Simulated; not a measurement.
# Fe2Se2, r2SCANh: a self-consistent calculation at fixed positions

Program: an electronic-structure code (development build), plane waves with its own PAW datasets. The cell is strained, with displaced atoms. It was generated, and needn't be a real material.

## Input

Lengths are in Å, energies in eV and positions fractional. Keys for the starting density, mixing and convergence are left out.

```yaml
crystal:
  lattice:
    - [1.858604, 3.216401, -0.003791]
    - [-1.864054, 3.219547, 0.001524]
    - [-0.008706, -0.002144, 6.075822]
  atoms:
    - { symbol: Fe, position: [0.005856, 0.987807, 0.986051] }
    - { symbol: Fe, position: [0.950088, 0.061827, 0.52374] }
    - { symbol: Se, position: [0.349858, 0.317384, 0.261663] }
    - { symbol: Se, position: [0.672659, 0.656932, 0.736646] }
kpoints:
  mp_grid: { grid: [4, 4, 2], shift: [0, 0, 0] }
magnetization:
  spin_polarized: false
scf:
  occupations: { method: fermi_dirac, width: 0.0226 }
hamiltonian:
  pseudopotentials: { kind: paw }
  xc: r2scanh
basis:
  ecutwfc: 500
```

## Result

The hybrid ran on the mesh above. Its free energy and density were then corrected to a 6×6×3 mesh, by adding the change that an r2SCAN run showed between the two meshes.

- Free energy: -19923.5111 eV per cell, -4980.8778 eV per atom (its zero depends on the PAW datasets)
- Valence electrons: 64
- k-points at the start of the run: 20
- Spin: not polarised

Electrons near each atom are the smooth valence density's integral over a sphere (radii in Å: Fe 1.40, Se 1.40). The spheres may overlap, only waves up to 11 Å⁻¹ are summed, and the values aren't ionic charges.

| Atom | Electrons |
|---|---|
| Fe 1 | 15.19 |
| Fe 2 | 15.50 |
| Se 3 | 15.10 |
| Se 4 | 15.25 |

Long-wave Fourier components of the smooth valence density, as the integral over the cell of the density times exp(-iG·r), in electrons:

| h k l | d, Å | Re | Im |
|---|---|---|---|
| 0 0 1 | 6.076 | -2.17 | 3.39 |
| 0 1 0 | 3.225 | 11.8 | -4.49 |
| 1 0 0 | 3.220 | 11.1 | 4.11 |
| 1 1 0 | 3.218 | 12.5 | -0.54 |
| 0 0 2 | 3.038 | 0.58 | -1.63 |
| 0 1 1 | 2.851 | -16.1 | 6.06 |
| 1 0 -1 | 2.849 | 19.7 | -7.82 |
| 0 1 -1 | 2.846 | 19.3 | 3.99 |
| 1 1 -1 | 2.845 | -17.5 | -1.45 |
| 1 1 1 | 2.843 | 19.2 | 4.21 |
| 1 0 1 | 2.842 | -16.7 | -0.15 |
| 0 1 2 | 2.214 | 26.5 | -2.62 |
| 1 0 -2 | 2.213 | 23.1 | 2.87 |
| 1 1 -2 | 2.210 | 28.7 | 0.80 |

This state isn't known to be the ground state. Spin polarisation was switched off, and a magnetic state may lie much lower.
